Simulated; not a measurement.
# Se4Mo2, PBE0: a self-consistent calculation at fixed positions

Program: an electronic-structure code (development build), plane waves with its own PAW datasets. The cell is strained, with displaced atoms. It was generated, and needn't be a real material.

## Input

Lengths are in Å, energies in eV and positions fractional. Keys for the starting density, mixing and convergence are left out.

```yaml
crystal:
  lattice:
    - [1.712972, 2.934471, 0.003071]
    - [-1.651252, 2.898837, 0.005669]
    - [-0.010192, 0.019799, 13.217566]
  atoms:
    - { symbol: Se, position: [0.348487, 0.331017, 0.640749] }
    - { symbol: Se, position: [0.70998, 0.676299, 0.118159] }
    - { symbol: Se, position: [0.385207, 0.22509, 0.874004] }
    - { symbol: Se, position: [0.64387, 0.678999, 0.385498] }
    - { symbol: Mo, position: [0.25539, 0.377904, 0.232029] }
    - { symbol: Mo, position: [0.67152, 0.695577, 0.758543] }
kpoints:
  mp_grid: { grid: [4, 4, 1], shift: [0, 0, 0] }
magnetization:
  spin_polarized: false
scf:
  occupations: { method: gaussian, width: 0.0389 }
hamiltonian:
  pseudopotentials: { kind: paw }
  xc: pbe0
basis:
  ecutwfc: 420
```

## Result

The hybrid ran on the mesh above. Its free energy and density were then corrected to a 6×6×2 mesh, by adding the change that a PBE run showed between the two meshes.

- Free energy: -31798.1003 eV per cell, -5299.6834 eV per atom (its zero depends on the PAW datasets)
- Valence electrons: 92
- k-points at the start of the run: 10
- Spin: not polarised

Electrons near each atom are the smooth valence density's integral over a sphere (radii in Å: Se 1.40, Mo 1.40). The spheres may overlap, only waves up to 11 Å⁻¹ are summed, and the values aren't ionic charges.

| Atom | Electrons |
|---|---|
| Se 1 | 15.24 |
| Se 2 | 15.38 |
| Se 3 | 15.41 |
| Se 4 | 14.81 |
| Mo 5 | 12.65 |
| Mo 6 | 13.06 |

Long-wave Fourier components of the smooth valence density, as its integral over the cell times exp(-iG·r), in electrons:

| h k l | d, Å | Re | Im |
|---|---|---|---|
| 0 0 1 | 13.217 | 3.08 | 2.40 |
| 0 0 2 | 6.609 | -23.8 | -1.19 |
| 0 0 3 | 4.406 | -3.67 | -6.53 |
| 0 0 4 | 3.304 | -28.8 | 7.05 |
| 1 0 0 | 2.941 | -27.5 | 2.12 |
| 1 1 0 | 2.916 | -35.6 | -0.07 |
| 0 1 0 | 2.888 | -20.6 | 1.12 |
| 1 0 1 | 2.871 | 11.3 | -6.22 |
| 1 0 -1 | 2.871 | -9.28 | 8.99 |
| 1 1 1 | 2.849 | -18.3 | 0.09 |
| 1 1 -1 | 2.846 | 6.23 | 1.90 |
| 0 1 1 | 2.823 | 18.8 | 4.23 |
| 0 1 -1 | 2.819 | -11.6 | -7.90 |
| 1 0 2 | 2.687 | 1.90 | -1.63 |

This state isn't known to be the ground state.
